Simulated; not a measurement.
# Sn4S3N2, PBE: a self-consistent calculation at fixed positions

Program: an electronic-structure code (development build), plane waves with its own PAW datasets. The cell is a known structure type with other elements put in, then strained and with its atoms displaced. It was generated, and needn't be a real material.

## Input

Lengths are in Å, energies in eV and positions fractional. Keys for the starting density, mixing and convergence are left out.

```yaml
crystal:
  lattice:
    - [-0.002918, 3.717023, -0.031556]
    - [6.290224, -1.863446, -0.053371]
    - [0.111383, 1.921549, -7.414899]
  atoms:
    - { symbol: Sn, position: [0.136891, 0.881028, 0.6322] }
    - { symbol: Sn, position: [0.860594, 0.121055, 0.371996] }
    - { symbol: S, position: [0.97663, 0.009173, 0.997637] }
    - { symbol: "N", position: [0.278494, 0.931289, 0.374301] }
    - { symbol: "N", position: [0.725135, 0.065636, 0.636336] }
    - { symbol: S, position: [0.387572, 0.541478, 0.785193] }
    - { symbol: S, position: [0.599052, 0.440836, 0.228931] }
    - { symbol: Sn, position: [0.295898, 0.751578, 0.145028] }
    - { symbol: Sn, position: [0.689701, 0.280754, 0.8707] }
kpoints:
  mp_grid: { grid: [5, 3, 3], shift: [0.0, 0.5, 0.0] }
magnetization:
  spin_polarized: false
scf:
  occupations: { method: fermi_dirac }
  lower_state_search: "off"
hamiltonian:
  pseudopotentials: { kind: paw }
  xc: pbe
basis:
  ecutwfc: 420
```

## Result

- Free energy: -27569.8082 eV per cell, -3063.3120 eV per atom (its zero depends on the PAW datasets)
- Energy extrapolated to zero smearing: -27569.7518 eV per cell
- Valence electrons: 84
- k-points at the start of the run: 23
- Spin: not polarised

Electrons near each atom are the smooth valence density's integral over a sphere (radii in Å: Sn 1.40, S 1.32, N 1.02). The spheres may overlap, only waves up to 11 Å⁻¹ are summed, and the values aren't ionic charges.

| Atom | Electrons |
|---|---|
| Sn 1 | 12.58 |
| Sn 2 | 12.50 |
| S 3 | 5.41 |
| N 4 | 5.06 |
| N 5 | 4.96 |
| S 6 | 5.31 |
| S 7 | 5.23 |
| Sn 8 | 12.31 |
| Sn 9 | 12.26 |

Long-wave Fourier components of the smooth valence density, as its integral over the cell times exp(-iG·r), in electrons:

| h k l | d, Å | Re | Im |
|---|---|---|---|
| 0 0 1 | 7.397 | -0.14 | -0.37 |
| 0 1 0 | 6.287 | 19.1 | -0.62 |
| 0 1 1 | 4.854 | -9.41 | -1.98 |
| 0 1 -1 | 4.729 | -19.9 | 0.37 |
| 0 0 2 | 3.698 | -7.75 | 1.01 |
| 1 0 1 | 3.482 | -13.2 | 0.78 |
| 1 -1 1 | 3.474 | 5.50 | 0.64 |
| 1 -1 0 | 3.460 | -14.7 | -1.70 |
| 1 0 0 | 3.445 | 2.62 | 0.04 |
| 0 1 2 | 3.225 | 31.8 | -3.75 |
| 0 1 -2 | 3.152 | -17.8 | 0.56 |
| 0 2 0 | 3.143 | -3.00 | 3.60 |
| 0 2 1 | 2.921 | -17.6 | 3.36 |
| 1 0 2 | 2.921 | -12.8 | 0.65 |

This state isn't known to be the ground state.
